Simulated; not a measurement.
# AgS, PBE: a self-consistent calculation at fixed positions

Program: an electronic-structure code (development build), plane waves with its own PAW datasets. The cell is a known structure type with other elements put in, then strained and with its atoms displaced. It was generated, and needn't be a real material.

## Input

Lengths are in Å, energies in eV and positions fractional. Keys for the starting density, mixing and convergence are left out.

```yaml
crystal:
  lattice:
    - [-0.01015, 2.667474, 2.630798]
    - [2.621552, 0.002563, 2.618085]
    - [2.634561, 2.66777, -0.010446]
  atoms:
    - { symbol: Ag, position: [0.978833, 0.974884, 0.99633] }
    - { symbol: S, position: [0.29566, 0.214009, 0.291644] }
kpoints:
  mp_grid: { grid: [6, 6, 6], shift: [0.5, 0.0, 0.5] }
magnetization:
  spin_polarized: false
scf:
  occupations: { method: fermi_dirac }
  lower_state_search: "off"
hamiltonian:
  pseudopotentials: { kind: paw }
  xc: pbe
basis:
  ecutwfc: 420
```

## Result

- Free energy: -8491.3894 eV per cell, -4245.6947 eV per atom (its zero depends on the PAW datasets)
- Energy extrapolated to zero smearing: -8491.3701 eV per cell
- Valence electrons: 25
- k-points at the start of the run: 108
- Spin: not polarised

Electrons near each atom are the smooth valence density's integral over a sphere (radii in Å: Ag 1.40, S 1.32). The spheres may overlap, only waves up to 11 Å⁻¹ are summed, and the values aren't ionic charges.

| Atom | Electrons |
|---|---|
| Ag 1 | 18.62 |
| S 2 | 5.80 |

Long-wave Fourier components of the smooth valence density, as its integral over the cell times exp(-iG·r), in electrons:

| h k l | d, Å | Re | Im |
|---|---|---|---|
| 0 0 1 | 3.061 | 12.0 | -2.31 |
| 1 0 0 | 3.061 | 11.9 | -0.89 |
| 1 1 1 | 3.045 | 12.9 | 6.46 |
| 0 1 0 | 3.041 | 13.1 | -0.62 |
| 1 0 1 | 2.666 | 9.53 | 2.89 |
| 0 1 1 | 2.633 | 9.13 | 2.11 |
| 1 1 0 | 2.630 | 8.83 | 3.38 |
| 1 1 2 | 1.875 | 7.63 | 2.20 |
| 2 1 1 | 1.873 | 7.29 | 2.96 |
| 1 -1 0 | 1.873 | 8.07 | -0.46 |
| 0 1 -1 | 1.871 | 8.00 | 1.28 |
| 1 0 -1 | 1.869 | 8.08 | 0.82 |
| 1 2 1 | 1.853 | 7.16 | 3.33 |
| 1 0 2 | 1.605 | 5.79 | 1.13 |

This state isn't known to be the ground state.
